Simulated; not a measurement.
# O4Na4Cu4, PBE +U: a self-consistent calculation at fixed positions

Program: an electronic-structure code (development build), plane waves with its own PAW datasets. The cell matches entry 1536949 of the Crystallography Open Database, at 1.033 times its volume per atom.

## Input

Lengths are in Å, energies in eV and positions fractional. Keys for the starting density, mixing and convergence are left out.

```yaml
crystal:
  lattice:
    - [-4.47820109, 4.47820109, 2.3581183]
    - [4.47820109, -4.47820109, 2.3581183]
    - [4.47820109, 4.47820109, -2.3581183]
  atoms:
    - { symbol: O, position: [0.0, 0.2917, 0.2917] }
    - { symbol: O, position: [0.2917, 0.0, 0.2917] }
    - { symbol: O, position: [0.0, 0.7083, 0.7083] }
    - { symbol: O, position: [0.7083, 0.0, 0.7083] }
    - { symbol: Na, position: [0.1736, 0.5, 0.6736] }
    - { symbol: Na, position: [0.5, 0.8264, 0.3264] }
    - { symbol: Na, position: [0.8264, 0.5, 0.3264] }
    - { symbol: Na, position: [0.5, 0.1736, 0.6736] }
    - { symbol: Cu, position: [0.1483, 0.1483, 0.2966] }
    - { symbol: Cu, position: [0.1483, 0.8517, 0.0] }
    - { symbol: Cu, position: [0.8517, 0.8517, 0.7034] }
    - { symbol: Cu, position: [0.8517, 0.1483, 0.0] }
kpoints:
  mp_grid: { grid: [4, 4, 3], shift: [0.0, 0.0, 0.5] }
magnetization:
  spin_polarized: true
scf:
  occupations: { method: fermi_dirac }
hamiltonian:
  pseudopotentials: { kind: paw }
  xc: pbe
  hubbard:
    projectors: all-electron-ortho-atomic
    sites: [{ species: Cu, l: d, u_eff: 1.16 }]
basis:
  ecutwfc: 420
```

## Result

- Free energy: -34717.4196 eV per cell, -2893.1183 eV per atom (its zero depends on the PAW datasets)
- Energy extrapolated to zero smearing: -34717.4194 eV per cell
- Valence electrons: 136
- k-points at the start of the run: 17
- Spin: collinear, with every site's spin moment under 0.01 μB

Electrons near each atom are the smooth valence density's integral over a sphere (radii in Å: O 0.95, Na 1.40, Cu 1.40). The spheres may overlap, only waves up to 11 Å⁻¹ are summed, and the values aren't ionic charges.

| Atom | Electrons |
|---|---|
| O 1 | 5.65 |
| O 2 | 5.65 |
| O 3 | 5.65 |
| O 4 | 5.65 |
| Na 5 | 8.38 |
| Na 6 | 8.38 |
| Na 7 | 8.38 |
| Na 8 | 8.38 |
| Cu 9 | 19.05 |
| Cu 10 | 19.05 |
| Cu 11 | 19.05 |
| Cu 12 | 19.05 |

Long-wave Fourier components of the smooth valence density, as the integral over the cell of the density times exp(-iG·r), in electrons:

| h k l | d, Å | Re | Im |
|---|---|---|---|
| 0 0 1 | 6.333 | 4.12 | 0.00 |
| 1 -1 0 | 6.333 | 4.12 | 0.00 |
| 1 -1 1 | 4.478 | -11.3 | 0.00 |
| 1 -1 -1 | 4.478 | -11.3 | 0.00 |
| 0 1 0 | 4.173 | 38.8 | 0.00 |
| 0 1 -1 | 4.173 | 38.8 | 0.00 |
| 1 0 0 | 4.173 | 38.8 | 0.00 |
| 1 0 -1 | 4.173 | 38.8 | 0.00 |
| 0 0 2 | 3.167 | -26.7 | 0.00 |
| 2 -2 0 | 3.167 | -26.7 | 0.00 |
| 0 1 1 | 3.053 | -6.40 | 0.00 |
| 0 1 -2 | 3.053 | -6.40 | 0.00 |
| 1 0 1 | 3.053 | -6.40 | 0.00 |
| 1 0 -2 | 3.053 | -6.40 | 0.00 |

This state isn't known to be the ground state.
